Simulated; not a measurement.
# Hg2Re2, a composed functional: a self-consistent calculation at fixed positions

Program: an electronic-structure code (development build), plane waves with its own PAW datasets. The cell is a known structure type with other elements put in, at an estimated volume. It was generated, and needn't be a real material.

## Input

Lengths are in Å, energies in eV and positions fractional. Keys for the starting density, mixing and convergence are left out.

```yaml
crystal:
  lattice:
    - [0.0, 4.088505, 0.0]
    - [4.088505, 0.0, 0.0]
    - [2.044252, 2.044252, -4.879829]
  atoms:
    - { symbol: Hg, position: [0.116, 0.116, 0.768] }
    - { symbol: Hg, position: [0.884, 0.884, 0.232] }
    - { symbol: Re, position: [0.347, 0.347, 0.306] }
    - { symbol: Re, position: [0.653, 0.653, 0.694] }
kpoints:
  mp_grid: { grid: [5, 5, 4], shift: [0.0, 0.0, 0.5] }
magnetization:
  spin_polarized: false
scf:
  occupations: { method: fermi_dirac }
  lower_state_search: "off"
hamiltonian:
  pseudopotentials: { kind: paw }
  xc: { exchange: r2scan, correlation: pbe }
basis:
  ecutwfc: 500
```

## Result

- Free energy: -49396.8923 eV per cell, -12349.2231 eV per atom (its zero depends on the PAW datasets)
- Energy extrapolated to zero smearing: -49396.7745 eV per cell
- Valence electrons: 70
- k-points at the start of the run: 30
- Spin: not polarised

Electrons near each atom are the smooth valence density's integral over a sphere (radii in Å: Hg 1.40, Re 1.40). The spheres may overlap, only waves up to 11 Å⁻¹ are summed, and the values aren't ionic charges.

| Atom | Electrons |
|---|---|
| Hg 1 | 19.29 |
| Hg 2 | 19.29 |
| Re 3 | 13.53 |
| Re 4 | 13.53 |

Long-wave Fourier components of the smooth valence density, as its integral over the cell times exp(-iG·r), in electrons:

| h k l | d, Å | Re | Im |
|---|---|---|---|
| 0 0 1 | 4.880 | -4.37 | 0.00 |
| 0 1 1 | 3.771 | 10.3 | 0.00 |
| 0 1 0 | 3.771 | 10.3 | 0.00 |
| 1 0 0 | 3.771 | 10.3 | 0.00 |
| 1 0 1 | 3.771 | 10.3 | 0.00 |
| 1 1 1 | 2.891 | 39.8 | 0.00 |
| 1 -1 0 | 2.891 | 39.8 | 0.00 |
| 0 1 2 | 2.546 | 0.60 | 0.00 |
| 0 1 -1 | 2.546 | 0.61 | 0.00 |
| 1 0 2 | 2.546 | 0.60 | 0.00 |
| 1 0 -1 | 2.546 | 0.61 | 0.00 |
| 1 1 0 | 2.487 | -2.16 | 0.00 |
| 1 1 2 | 2.487 | -2.16 | 0.00 |
| 1 -1 1 | 2.487 | -2.16 | 0.00 |

This state isn't known to be the ground state.
